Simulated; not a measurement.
# Ti2O4, r2SCAN: a self-consistent calculation at fixed positions

Program: an electronic-structure code (development build), plane waves with its own PAW datasets. The cell matches entry 1530151 of the Crystallography Open Database, at 1.000 times its volume per atom.

## Input

Lengths are in Å, energies in eV and positions fractional. Keys for the starting density, mixing and convergence are left out.

```yaml
crystal:
  lattice:
    - [-1.89, 1.89, 4.755]
    - [1.89, -1.89, 4.755]
    - [1.89, 1.89, -4.755]
  atoms:
    - { symbol: Ti, position: [0.0, 0.0, 0.0] }
    - { symbol: Ti, position: [0.75, 0.25, 0.5] }
    - { symbol: O, position: [0.1775, 0.1775, 0.0] }
    - { symbol: O, position: [0.9275, 0.4275, 0.5] }
    - { symbol: O, position: [0.5725, 0.0725, 0.5] }
    - { symbol: O, position: [0.8225, 0.8225, 0.0] }
kpoints:
  mp_grid: { grid: [5, 5, 7], shift: [0.5, 0.5, 0.5] }
magnetization:
  spin_polarized: false
scf:
  occupations: { method: fermi_dirac }
  lower_state_search: "off"
hamiltonian:
  pseudopotentials: { kind: paw }
  xc: r2scan
basis:
  ecutwfc: 500
```

## Result

- Free energy: -7287.9943 eV per cell, -1214.6657 eV per atom (its zero depends on the PAW datasets)
- Energy extrapolated to zero smearing: -7287.9943 eV per cell
- Valence electrons: 48
- k-points at the start of the run: 54
- Spin: not polarised

Electrons near each atom are the smooth valence density's integral over a sphere (radii in Å: Ti 1.40, O 0.95). The spheres may overlap, only waves up to 11 Å⁻¹ are summed, and the values aren't ionic charges.

| Atom | Electrons |
|---|---|
| Ti 1 | 13.00 |
| Ti 2 | 13.00 |
| O 3 | 5.94 |
| O 4 | 5.94 |
| O 5 | 5.94 |
| O 6 | 5.94 |

Long-wave Fourier components of the smooth valence density, as its integral over the cell times exp(-iG·r), in electrons:

| h k l | d, Å | Re | Im |
|---|---|---|---|
| 1 0 -1 | 3.513 | 12.3 | -12.3 |
| 0 1 0 | 3.513 | 12.3 | -12.3 |
| 0 1 -1 | 3.513 | 12.3 | 12.3 |
| 1 0 0 | 3.513 | 12.3 | 12.3 |
| 2 1 -2 | 2.429 | -1.66 | -1.66 |
| 1 2 -2 | 2.429 | -1.66 | 1.66 |
| 1 2 -1 | 2.429 | -1.66 | -1.66 |
| 2 1 -1 | 2.429 | -1.66 | 1.66 |
| 2 2 -2 | 2.377 | 7.75 | 0.00 |
| 2 0 -1 | 2.330 | 2.41 | 0.00 |
| 0 2 -1 | 2.330 | 2.41 | 0.00 |
| 1 1 0 | 2.330 | 2.41 | 0.00 |
| 1 1 -2 | 2.330 | 2.41 | 0.00 |
| 1 -1 1 | 1.890 | 20.6 | 0.00 |

This state isn't known to be the ground state.
